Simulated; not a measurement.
# Cs2Au2Zr2, revPBE: a self-consistent calculation at fixed positions

Program: an electronic-structure code (development build), plane waves with its own PAW datasets. The cell is a known structure type with other elements put in, at an estimated volume, with no exact symmetry. It was generated, and needn't be a real material.

## Input

Lengths are in Å, energies in eV and positions fractional. Keys for the starting density, mixing and convergence are left out.

```yaml
crystal:
  lattice:
    - [6.10753238, 0.02400119, -0.05585613]
    - [0.02058525, 5.23048611, -0.02605499]
    - [-0.06449817, -0.0350796, 7.02120564]
  atoms:
    - { symbol: Cs, position: [0.240687, 0.49199, 0.707739] }
    - { symbol: Cs, position: [0.741588, 0.508086, 0.293598] }
    - { symbol: Au, position: [0.994677, 0.006314, 0.998829] }
    - { symbol: Au, position: [0.503466, 0.986031, 0.998162] }
    - { symbol: Zr, position: [0.249601, 0.997398, 0.294617] }
    - { symbol: Zr, position: [0.759384, 0.008567, 0.709137] }
kpoints:
  mp_grid: { grid: [3, 4, 3], shift: [0.0, 0.5, 0.0] }
magnetization:
  spin_polarized: false
scf:
  occupations: { method: fermi_dirac, width: 0.0564 }
  lower_state_search: "off"
hamiltonian:
  pseudopotentials: { kind: paw }
  xc: revpbe
basis:
  ecutwfc: 420
```

## Result

- Free energy: -46046.0102 eV per cell, -7674.3350 eV per atom (its zero depends on the PAW datasets)
- Energy extrapolated to zero smearing: -46045.9550 eV per cell
- Valence electrons: 80
- k-points at the start of the run: 18
- Spin: not polarised

Electrons near each atom are the smooth valence density's integral over a sphere (radii in Å: Cs 1.40, Au 1.40, Zr 1.40). The spheres may overlap, only waves up to 11 Å⁻¹ are summed, and the values aren't ionic charges.

| Atom | Electrons |
|---|---|
| Cs 1 | 6.70 |
| Cs 2 | 6.70 |
| Au 3 | 18.00 |
| Au 4 | 17.93 |
| Zr 5 | 9.96 |
| Zr 6 | 10.03 |

Long-wave Fourier components of the smooth valence density, as its integral over the cell times exp(-iG·r), in electrons:

| h k l | d, Å | Re | Im |
|---|---|---|---|
| 0 0 1 | 7.020 | 25.5 | 0.41 |
| 1 0 0 | 6.107 | 0.64 | 0.91 |
| 0 1 0 | 5.230 | 38.4 | 0.44 |
| 1 0 -1 | 4.650 | 5.74 | 0.02 |
| 1 0 1 | 4.566 | -6.00 | 1.95 |
| 0 1 -1 | 4.214 | 26.8 | 0.46 |
| 0 1 1 | 4.174 | 28.6 | 1.09 |
| 1 1 0 | 3.988 | 0.53 | -1.11 |
| 1 -1 0 | 3.957 | 0.41 | 2.64 |
| 0 0 2 | 3.510 | 7.99 | 0.85 |
| 1 1 -1 | 3.497 | 20.5 | -0.91 |
| 1 -1 -1 | 3.454 | 20.3 | 2.89 |
| 1 -1 1 | 3.441 | -20.3 | 2.24 |
| 1 1 1 | 3.439 | -20.3 | -0.59 |

This state isn't known to be the ground state.
